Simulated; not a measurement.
# Nb2P2S2, PBE: a self-consistent calculation at fixed positions

Program: an electronic-structure code (development build), plane waves with its own PAW datasets. The cell is a known structure type with other elements put in, then strained and with its atoms displaced. It was generated, and needn't be a real material.

## Input

Lengths are in Å, energies in eV and positions fractional. Keys for the starting density, mixing and convergence are left out.

```yaml
crystal:
  lattice:
    - [-0.007622, 0.031872, 4.675638]
    - [3.287007, -0.00478, -0.005473]
    - [1.638802, 5.813512, -2.299798]
  atoms:
    - { symbol: Nb, position: [0.633343, 0.781485, 0.281453] }
    - { symbol: Nb, position: [0.392005, 0.131489, 0.779916] }
    - { symbol: P, position: [0.229364, 0.504957, 0.975653] }
    - { symbol: P, position: [0.788285, 0.514059, 0.026994] }
    - { symbol: S, position: [0.140208, 0.806823, 0.378204] }
    - { symbol: S, position: [0.842648, 0.198665, 0.59827] }
kpoints:
  mp_grid: { grid: [4, 6, 3], shift: [0.5, 0.5, 0.0] }
magnetization:
  spin_polarized: false
scf:
  occupations: { method: fermi_dirac }
  lower_state_search: "off"
hamiltonian:
  pseudopotentials: { kind: paw }
  xc: pbe
basis:
  ecutwfc: 420
```

## Result

- Free energy: -12422.4857 eV per cell, -2070.4143 eV per atom (its zero depends on the PAW datasets)
- Energy extrapolated to zero smearing: -12422.4351 eV per cell
- Valence electrons: 48
- k-points at the start of the run: 36
- Spin: not polarised

Electrons near each atom are the smooth valence density's integral over a sphere (radii in Å: Nb 1.40, P 1.39, S 1.32). The spheres may overlap, only waves up to 11 Å⁻¹ are summed, and the values aren't ionic charges.

| Atom | Electrons |
|---|---|
| Nb 1 | 11.83 |
| Nb 2 | 11.79 |
| P 3 | 5.23 |
| P 4 | 5.10 |
| S 5 | 5.60 |
| S 6 | 5.64 |

Long-wave Fourier components of the smooth valence density, as its integral over the cell times exp(-iG·r), in electrons:

| h k l | d, Å | Re | Im |
|---|---|---|---|
| 0 0 1 | 5.831 | 0.06 | -0.58 |
| 1 0 0 | 4.360 | -7.58 | 1.26 |
| 1 0 -1 | 4.319 | -12.1 | -1.46 |
| 0 1 0 | 3.166 | 4.22 | 1.99 |
| 0 1 1 | 3.161 | 10.8 | 1.44 |
| 1 0 1 | 3.010 | 5.02 | -3.35 |
| 1 0 -2 | 2.969 | 5.24 | 3.31 |
| 0 0 2 | 2.916 | -8.09 | 5.15 |
| 1 -1 -1 | 2.693 | -7.11 | 1.87 |
| 1 1 0 | 2.685 | -7.50 | -1.97 |
| 0 1 -1 | 2.514 | -13.9 | -4.01 |
| 0 1 2 | 2.506 | -9.91 | 0.30 |
| 1 -1 0 | 2.455 | 0.66 | -1.22 |
| 1 1 1 | 2.444 | -5.99 | -0.14 |

This state isn't known to be the ground state.
